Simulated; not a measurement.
# Pb2Ti2O6, PBE +U: a self-consistent calculation at fixed positions

Program: an electronic-structure code (development build), plane waves with its own PAW datasets. The cell matches entry 9011192 of the Crystallography Open Database, at 0.969 times its volume per atom.

## Input

Lengths are in Å, energies in eV and positions fractional. Keys for the starting density, mixing and convergence are left out.

```yaml
crystal:
  lattice:
    - [3.86353261, 0.0, 4.11186723]
    - [0.0, 3.86353261, 0.0]
    - [3.86353261, 0.0, -4.11186723]
  atoms:
    - { symbol: Pb, position: [0.0, 0.0, 0.0] }
    - { symbol: Pb, position: [0.5, 0.0, 0.5] }
    - { symbol: Ti, position: [0.0195, 0.5, 0.4805] }
    - { symbol: Ti, position: [0.5195, 0.5, 0.9805] }
    - { symbol: O, position: [0.307, 0.5, 0.193] }
    - { symbol: O, position: [0.807, 0.5, 0.693] }
    - { symbol: O, position: [0.0585, 0.0, 0.4415] }
    - { symbol: O, position: [0.5585, 0.0, 0.9415] }
    - { symbol: O, position: [0.3085, 0.5, 0.6915] }
    - { symbol: O, position: [0.8085, 0.5, 0.1915] }
kpoints:
  mp_grid: { grid: [3, 5, 3], shift: [0.5, 0.0, 0.5] }
magnetization:
  spin_polarized: true
scf:
  occupations: { method: fermi_dirac }
hamiltonian:
  pseudopotentials: { kind: paw }
  xc: pbe
  hubbard:
    projectors: all-electron-ortho-atomic
    sites: [{ species: Ti, l: d, u_eff: 4.78 }]
basis:
  ecutwfc: 420
```

## Result

- Free energy: -32216.5069 eV per cell, -3221.6507 eV per atom (its zero depends on the PAW datasets)
- Energy extrapolated to zero smearing: -32216.5069 eV per cell
- Valence electrons: 88
- k-points at the start of the run: 12
- Spin: collinear, with every site's spin moment under 0.01 μB

Electrons near each atom are the smooth valence density's integral over a sphere (radii in Å: Pb 1.40, Ti 1.40, O 0.95). The spheres may overlap, only waves up to 11 Å⁻¹ are summed, and the values aren't ionic charges.

| Atom | Electrons |
|---|---|
| Pb 1 | 11.88 |
| Pb 2 | 11.88 |
| Ti 3 | 12.12 |
| Ti 4 | 12.12 |
| O 5 | 5.75 |
| O 6 | 5.75 |
| O 7 | 5.76 |
| O 8 | 5.76 |
| O 9 | 5.76 |
| O 10 | 5.76 |

Long-wave Fourier components of the smooth valence density, as its integral over the cell times exp(-iG·r), in electrons:

| h k l | d, Å | Re | Im |
|---|---|---|---|
| 1 0 -1 | 4.112 | -5.27 | 11.2 |
| 0 1 0 | 3.864 | -8.53 | 0.00 |
| 1 0 1 | 3.864 | -8.54 | 0.00 |
| 0 0 2 | 2.816 | 20.6 | -2.39 |
| 1 1 -1 | 2.816 | 20.6 | 2.39 |
| 1 -1 -1 | 2.816 | 20.6 | 2.39 |
| 2 0 0 | 2.816 | 20.6 | 2.39 |
| 1 1 1 | 2.732 | 18.1 | 0.00 |
| 1 -1 1 | 2.732 | 18.1 | 0.00 |
| 0 1 2 | 2.276 | 15.9 | 11.8 |
| 0 1 -2 | 2.276 | 15.9 | -11.8 |
| 2 1 0 | 2.276 | 15.9 | -11.8 |
| 2 -1 0 | 2.276 | 15.9 | -11.8 |
| 2 0 -2 | 2.056 | 19.7 | -23.6 |

This state isn't known to be the ground state.
